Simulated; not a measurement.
# Te2Ti2, a composed functional: a self-consistent calculation at fixed positions

Program: an electronic-structure code (development build), plane waves with its own PAW datasets. The cell matches entry 1539681 of the Crystallography Open Database, at 0.992 times its volume per atom.

## Input

Lengths are in Å, energies in eV and positions fractional. Keys for the starting density, mixing and convergence are left out.

```yaml
crystal:
  lattice:
    - [3.83209433, 0.0, 0.0]
    - [-1.91604716, 3.31869144, 0.0]
    - [0.0, 0.0, 6.38649141]
  atoms:
    - { symbol: Te, position: [0.3333, 0.6667, 0.25] }
    - { symbol: Te, position: [0.6666, 0.3333, 0.75] }
    - { symbol: Ti, position: [0.0, 0.0, 0.0] }
    - { symbol: Ti, position: [0.0, 0.0, 0.5] }
kpoints:
  mp_grid: { grid: [5, 5, 3], shift: [0.0, 0.0, 0.0] }
magnetization:
  spin_polarized: false
scf:
  occupations: { method: fermi_dirac }
  lower_state_search: "off"
hamiltonian:
  pseudopotentials: { kind: paw }
  xc: { exchange: r2scan, correlation: pbe }
basis:
  ecutwfc: 500
```

## Result

- Free energy: -18999.8949 eV per cell, -4749.9737 eV per atom (its zero depends on the PAW datasets)
- Energy extrapolated to zero smearing: -18999.8364 eV per cell
- Valence electrons: 56
- k-points at the start of the run: 18
- Spin: not polarised

Electrons near each atom are the smooth valence density's integral over a sphere (radii in Å: Te 1.40, Ti 1.40). The spheres may overlap, only waves up to 11 Å⁻¹ are summed, and the values aren't ionic charges.

| Atom | Electrons |
|---|---|
| Te 1 | 14.44 |
| Te 2 | 14.44 |
| Ti 3 | 11.00 |
| Ti 4 | 11.00 |

Long-wave Fourier components of the smooth valence density, as its integral over the cell times exp(-iG·r), in electrons:

| h k l | d, Å | Re | Im |
|---|---|---|---|
| 0 1 0 | 3.319 | 5.56 | 0.00 |
| 1 0 0 | 3.319 | 5.56 | 0.00 |
| 1 -1 0 | 3.319 | 5.56 | 0.00 |
| 0 0 2 | 3.193 | -4.64 | 0.00 |
| 0 1 1 | 2.945 | 16.0 | 0.00 |
| 0 1 -1 | 2.945 | -16.0 | 0.00 |
| 1 0 1 | 2.945 | -16.0 | -0.01 |
| 1 0 -1 | 2.945 | 16.0 | 0.01 |
| 1 -1 1 | 2.945 | 16.0 | 0.01 |
| 1 -1 -1 | 2.945 | -16.0 | -0.01 |
| 0 1 2 | 2.301 | 18.4 | 0.00 |
| 0 1 -2 | 2.301 | 18.4 | 0.00 |
| 1 0 2 | 2.301 | 18.4 | 0.00 |
| 1 0 -2 | 2.301 | 18.4 | 0.00 |

This state isn't known to be the ground state.
